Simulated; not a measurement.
# Ta6Tl2, a composed functional: a self-consistent calculation at fixed positions

Program: an electronic-structure code (development build), plane waves with its own PAW datasets. The cell is a known structure type with other elements put in, at an estimated volume. It was generated, and needn't be a real material.

## Input

Lengths are in Å, energies in eV and positions fractional. Keys for the starting density, mixing and convergence are left out.

```yaml
crystal:
  lattice:
    - [5.278541, 0.0, 0.0]
    - [0.0, 5.278541, 0.0]
    - [0.0, 0.0, 5.278541]
  atoms:
    - { symbol: Ta, position: [0.25, 0.0, 0.5] }
    - { symbol: Ta, position: [0.5, 0.75, 0.0] }
    - { symbol: Ta, position: [0.75, 0.0, 0.5] }
    - { symbol: Ta, position: [0.5, 0.25, 0.0] }
    - { symbol: Ta, position: [0.0, 0.5, 0.75] }
    - { symbol: Ta, position: [0.0, 0.5, 0.25] }
    - { symbol: Tl, position: [0.0, 0.0, 0.0] }
    - { symbol: Tl, position: [0.5, 0.5, 0.5] }
kpoints:
  mp_grid: { grid: [4, 4, 4], shift: [0.0, 0.0, 0.0] }
magnetization:
  spin_polarized: false
scf:
  occupations: { method: fermi_dirac }
  lower_state_search: "off"
hamiltonian:
  pseudopotentials: { kind: paw }
  xc: { exchange: r2scan, correlation: pbesol }
basis:
  ecutwfc: 500
```

## Result

- Free energy: -82682.3434 eV per cell, -10335.2929 eV per atom (its zero depends on the PAW datasets)
- Energy extrapolated to zero smearing: -82682.2047 eV per cell
- Valence electrons: 104
- k-points at the start of the run: 10
- Spin: not polarised

Electrons near each atom are the smooth valence density's integral over a sphere (radii in Å: Ta 1.40, Tl 1.40). The spheres may overlap, only waves up to 11 Å⁻¹ are summed, and the values aren't ionic charges.

| Atom | Electrons |
|---|---|
| Ta 1 | 11.28 |
| Ta 2 | 11.28 |
| Ta 3 | 11.28 |
| Ta 4 | 11.28 |
| Ta 5 | 11.28 |
| Ta 6 | 11.28 |
| Tl 7 | 11.76 |
| Tl 8 | 11.76 |

Long-wave Fourier components of the smooth valence density, as its integral over the cell times exp(-iG·r), in electrons:

| h k l | d, Å | Re | Im |
|---|---|---|---|
| 0 1 1 | 3.732 | 0.47 | 0.00 |
| 0 1 -1 | 3.732 | 0.47 | 0.00 |
| 1 0 1 | 3.732 | 0.47 | 0.00 |
| 1 0 -1 | 3.732 | 0.47 | 0.00 |
| 1 1 0 | 3.732 | 0.47 | 0.00 |
| 1 -1 0 | 3.732 | 0.47 | 0.00 |
| 0 0 2 | 2.639 | 23.1 | 0.00 |
| 0 2 0 | 2.639 | 23.1 | 0.00 |
| 2 0 0 | 2.639 | 23.1 | 0.00 |
| 0 1 2 | 2.361 | 18.5 | 0.00 |
| 0 1 -2 | 2.361 | 18.5 | 0.00 |
| 0 2 1 | 2.361 | -18.5 | 0.00 |
| 0 2 -1 | 2.361 | -18.5 | 0.00 |
| 1 0 2 | 2.361 | -18.5 | 0.00 |

This state isn't known to be the ground state.
